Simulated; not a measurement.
# Ni2Bi4, PBE: a self-consistent calculation at fixed positions

Program: an electronic-structure code (development build), plane waves with its own PAW datasets. The cell is strained, with displaced atoms. It was generated, and needn't be a real material.

## Input

Lengths are in Å, energies in eV and positions fractional. Keys for the starting density, mixing and convergence are left out.

```yaml
crystal:
  lattice:
    - [0.005103, 4.056417, -0.024702]
    - [6.443004, -2.020122, -0.096506]
    - [1.149653, 0.034406, -5.474312]
  atoms:
    - { symbol: Ni, position: [0.265687, 0.459638, 0.652059] }
    - { symbol: Ni, position: [0.751975, 0.55713, 0.316904] }
    - { symbol: Bi, position: [0.443246, 0.844027, 0.312214] }
    - { symbol: Bi, position: [0.549904, 0.17099, 0.668428] }
    - { symbol: Bi, position: [0.1939, 0.325115, 0.160219] }
    - { symbol: Bi, position: [0.840329, 0.672134, 0.789291] }
kpoints:
  mp_grid: { grid: [5, 3, 4], shift: [0.5, 0.5, 0.5] }
magnetization:
  spin_polarized: false
scf:
  occupations: { method: fermi_dirac }
  lower_state_search: "off"
hamiltonian:
  pseudopotentials: { kind: paw }
  xc: pbe
basis:
  ecutwfc: 420
```

## Result

- Free energy: -61265.4232 eV per cell, -10210.9039 eV per atom (its zero depends on the PAW datasets)
- Energy extrapolated to zero smearing: -61265.3733 eV per cell
- Valence electrons: 96
- k-points at the start of the run: 30
- Spin: not polarised

Electrons near each atom are the smooth valence density's integral over a sphere (radii in Å: Ni 1.38, Bi 1.40). The spheres may overlap, only waves up to 11 Å⁻¹ are summed, and the values aren't ionic charges.

| Atom | Electrons |
|---|---|
| Ni 1 | 17.78 |
| Ni 2 | 17.67 |
| Bi 3 | 12.85 |
| Bi 4 | 12.85 |
| Bi 5 | 12.83 |
| Bi 6 | 12.87 |

Long-wave Fourier components of the smooth valence density, as its integral over the cell times exp(-iG·r), in electrons:

| h k l | d, Å | Re | Im |
|---|---|---|---|
| 0 1 0 | 6.286 | -30.6 | 0.97 |
| 0 0 1 | 5.454 | -17.3 | -0.72 |
| 0 1 1 | 4.664 | 13.5 | -2.49 |
| 1 -1 0 | 3.860 | 6.76 | -2.41 |
| 1 0 0 | 3.860 | -11.2 | -1.26 |
| 0 1 -1 | 3.730 | -0.86 | -0.67 |
| 1 0 1 | 3.276 | 16.1 | 0.66 |
| 1 -1 -1 | 3.239 | 5.81 | 0.49 |
| 0 2 0 | 3.143 | 5.58 | -1.84 |
| 1 -1 1 | 3.070 | 3.19 | 0.00 |
| 1 0 -1 | 3.039 | 3.74 | -1.10 |
| 0 2 1 | 3.030 | -0.60 | 1.13 |
| 1 -2 0 | 2.915 | -29.1 | 1.31 |
| 1 1 0 | 2.914 | -25.2 | 2.35 |

This state isn't known to be the ground state.
